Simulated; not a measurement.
# NbKO3, r2SCAN: a self-consistent calculation at fixed positions

Program: an electronic-structure code (development build), plane waves with its own PAW datasets. The cell matches entry 2310011 of the Crystallography Open Database, at 1.023 times its volume per atom.

## Input

Lengths are in Å, energies in eV and positions fractional. Keys for the starting density, mixing and convergence are left out.

```yaml
crystal:
  lattice:
    - [-2.87000494, 0.0, 2.88159176]
    - [0.0, -4.00097933, 0.0]
    - [2.87000494, 0.0, 2.88159176]
  atoms:
    - { symbol: Nb, position: [0.0, 0.0, 0.0] }
    - { symbol: K, position: [0.517, 0.5, 0.517] }
    - { symbol: O, position: [0.021, 0.5, 0.021] }
    - { symbol: O, position: [0.031, 0.0, 0.539] }
    - { symbol: O, position: [0.539, 0.0, 0.031] }
kpoints:
  mp_grid: { grid: [5, 5, 5], shift: [0.0, 0.0, 0.0] }
magnetization:
  spin_polarized: false
scf:
  occupations: { method: fermi_dirac }
  lower_state_search: "off"
hamiltonian:
  pseudopotentials: { kind: paw }
  xc: r2scan
basis:
  ecutwfc: 500
```

## Result

- Free energy: -7817.9140 eV per cell, -1563.5828 eV per atom (its zero depends on the PAW datasets)
- Energy extrapolated to zero smearing: -7817.9140 eV per cell
- Valence electrons: 40
- k-points at the start of the run: 27
- Spin: not polarised

Electrons near each atom are the smooth valence density's integral over a sphere (radii in Å: Nb 1.40, K 1.40, O 0.95). The spheres may overlap, only waves up to 11 Å⁻¹ are summed, and the values aren't ionic charges.

| Atom | Electrons |
|---|---|
| Nb 1 | 11.93 |
| K 2 | 7.91 |
| O 3 | 5.78 |
| O 4 | 5.78 |
| O 5 | 5.78 |

Long-wave Fourier components of the smooth valence density, as its integral over the cell times exp(-iG·r), in electrons:

| h k l | d, Å | Re | Im |
|---|---|---|---|
| 1 0 0 | 4.067 | 7.48 | 0.28 |
| 0 0 1 | 4.067 | 7.48 | 0.28 |
| 0 1 0 | 4.001 | 7.34 | 0.00 |
| 1 0 1 | 2.882 | 7.33 | 1.66 |
| 1 0 -1 | 2.870 | 6.70 | 0.00 |
| 1 1 0 | 2.852 | 6.69 | 0.32 |
| 1 -1 0 | 2.852 | 6.69 | 0.32 |
| 0 1 1 | 2.852 | 6.69 | 0.32 |
| 0 1 -1 | 2.852 | 6.69 | -0.32 |
| 1 1 1 | 2.338 | -9.09 | 4.97 |
| 1 -1 1 | 2.338 | -9.09 | 4.97 |
| 1 1 -1 | 2.332 | -9.99 | 0.00 |
| 1 -1 -1 | 2.332 | -9.99 | 0.00 |
| 2 0 0 | 2.034 | 15.5 | -4.16 |

This state isn't known to be the ground state.
